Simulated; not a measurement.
# SnTe2N2H4, Hartree-Fock: a self-consistent calculation at fixed positions

Program: an electronic-structure code (development build), plane waves with its own PAW datasets. The cell is a known structure type with other elements put in, at an estimated volume. It was generated, and needn't be a real material.

## Input

Lengths are in Å, energies in eV and positions fractional. Keys for the starting density, mixing and convergence are left out.

```yaml
crystal:
  lattice:
    - [0.0, 3.707682, 0.0]
    - [6.10186, -1.853841, 0.0]
    - [1.558018, 0.0, -5.538024]
  atoms:
    - { symbol: Sn, position: [0.0, 0.0, 0.0] }
    - { symbol: Te, position: [0.8812, 0.7624, 0.7537] }
    - { symbol: Te, position: [0.1188, 0.2376, 0.2463] }
    - { symbol: "N", position: [0.6067, 0.2134, 0.7706] }
    - { symbol: "N", position: [0.3933, 0.7866, 0.2294] }
    - { symbol: H, position: [0.61, 0.22, 0.566] }
    - { symbol: H, position: [0.39, 0.78, 0.434] }
    - { symbol: H, position: [0.701, 0.402, 0.7762] }
    - { symbol: H, position: [0.299, 0.598, 0.2238] }
kpoints:
  mp_grid: { grid: [4, 2, 2], shift: [0, 0, 0] }
magnetization:
  spin_polarized: false
scf:
  occupations: { method: gaussian, width: 0.0706 }
hamiltonian:
  pseudopotentials: { kind: paw }
  xc: hf
basis:
  ecutwfc: 420
```

## Result

The hybrid ran on the mesh above. Its free energy and density were then corrected to a 5×3×3 mesh, by adding the change that a PBE run showed between the two meshes.

- Free energy: -20608.3007 eV per cell, -2289.8112 eV per atom (its zero depends on the PAW datasets)
- Valence electrons: 60
- k-points at the start of the run: 12
- Spin: not polarised

Electrons near each atom are the smooth valence density's integral over a sphere (radii in Å: Sn 1.40, Te 1.40, N 1.02, H 0.66). The spheres may overlap, only waves up to 11 Å⁻¹ are summed, and the values aren't ionic charges.

| Atom | Electrons |
|---|---|
| Sn 1 | 12.61 |
| Te 2 | 14.28 |
| Te 3 | 14.28 |
| N 4 | 5.05 |
| N 5 | 5.05 |
| H 6 | 0.76 |
| H 7 | 0.76 |
| H 8 | 0.78 |
| H 9 | 0.78 |

Long-wave Fourier components of the smooth valence density, as its integral over the cell times exp(-iG·r), in electrons:

| h k l | d, Å | Re | Im |
|---|---|---|---|
| 0 1 0 | 5.874 | 14.8 | 0.00 |
| 0 0 1 | 5.538 | 12.0 | 0.00 |
| 0 1 1 | 4.717 | -4.36 | 0.00 |
| 0 1 -1 | 3.575 | 21.5 | 0.00 |
| 1 0 0 | 3.536 | 17.3 | 0.00 |
| 1 -1 0 | 3.536 | 17.2 | 0.00 |
| 1 0 1 | 3.097 | -10.2 | 0.00 |
| 1 -1 -1 | 3.097 | -10.2 | 0.00 |
| 0 2 1 | 2.946 | 7.01 | 0.00 |
| 0 2 0 | 2.937 | -17.1 | 0.00 |
| 1 0 -1 | 2.876 | 25.7 | 0.00 |
| 1 -1 1 | 2.876 | 25.8 | 0.00 |
| 0 1 2 | 2.816 | 5.96 | 0.00 |
| 0 0 2 | 2.769 | -16.6 | 0.00 |

This state isn't known to be the ground state.
